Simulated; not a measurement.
# NiFe2H, HSE06: a self-consistent calculation at fixed positions

Program: an electronic-structure code (development build), plane waves with its own PAW datasets. The cell is a known structure type with other elements put in, then strained and with its atoms displaced. It was generated, and needn't be a real material.

## Input

Lengths are in Å, energies in eV and positions fractional. Keys for the starting density, mixing and convergence are left out.

```yaml
crystal:
  lattice:
    - [2.989879, -0.047043, 0.012853]
    - [-1.53568, 2.654241, 0.010478]
    - [-1.488473, 0.930872, 4.796503]
  atoms:
    - { symbol: Ni, position: [0.996671, 0.005849, 0.991333], spin: 2.0 }
    - { symbol: Fe, position: [0.398736, 0.577864, 0.22349], spin: 4.0 }
    - { symbol: Fe, position: [0.616032, 0.413769, 0.790255], spin: 4.0 }
    - { symbol: H, position: [0.504862, 0.512791, 0.488134], spin: 0.0 }
kpoints:
  mp_grid: { grid: [4, 4, 2], shift: [0, 0, 0] }
magnetization:
  spin_polarized: true
scf:
  occupations: { method: fermi_dirac }
hamiltonian:
  pseudopotentials: { kind: paw }
  xc: hse06
basis:
  ecutwfc: 420
```

## Result

The hybrid ran on the mesh above. Its free energy and density were then corrected to a 7×7×4 mesh, by adding the change that a PBE run showed between the two meshes.

- Free energy: -14805.4873 eV per cell, -3701.3718 eV per atom (its zero depends on the PAW datasets)
- Valence electrons: 51
- k-points at the start of the run: 20
- Spin: collinear
- Total spin moment of the cell: about 7.2 μB

Electrons near each atom are the smooth valence density's integral over a sphere (radii in Å: Ni 1.38, Fe 1.40, H 0.66). The spheres may overlap, only waves up to 11 Å⁻¹ are summed, and the values aren't ionic charges. The spin moments are the program's own, from other spheres that don't overlap.

| Atom | Electrons | Spin moment, μB |
|---|---|---|
| Ni 1 | 19.93 | 1.10 |
| Fe 2 | 16.86 | 1.93 |
| Fe 3 | 17.07 | 2.31 |
| H 4 | 1.05 | -0.02 |

Long-wave Fourier components of the smooth valence density, as its integral over the cell times exp(-iG·r), in electrons:

| h k l | d, Å | Re | Im |
|---|---|---|---|
| 0 0 1 | 4.797 | 20.9 | 0.56 |
| 1 -1 -1 | 2.591 | -5.39 | 0.57 |
| 0 1 0 | 2.581 | -6.10 | -0.89 |
| 1 0 0 | 2.530 | -4.05 | 1.02 |
| 0 1 1 | 2.480 | 19.0 | 0.12 |
| 1 -1 0 | 2.474 | 20.2 | 0.23 |
| 1 0 -1 | 2.405 | 21.6 | -0.51 |
| 0 0 2 | 2.398 | -5.23 | 2.97 |
| 1 -1 -2 | 2.124 | -1.18 | -0.80 |
| 0 1 -1 | 2.110 | -0.33 | -1.90 |
| 1 0 1 | 2.102 | -2.27 | 2.08 |
| 0 1 2 | 1.954 | 26.0 | -0.29 |
| 1 -1 1 | 1.944 | 25.7 | -0.80 |
| 1 0 -2 | 1.901 | 24.9 | -0.17 |

This state isn't known to be the ground state.
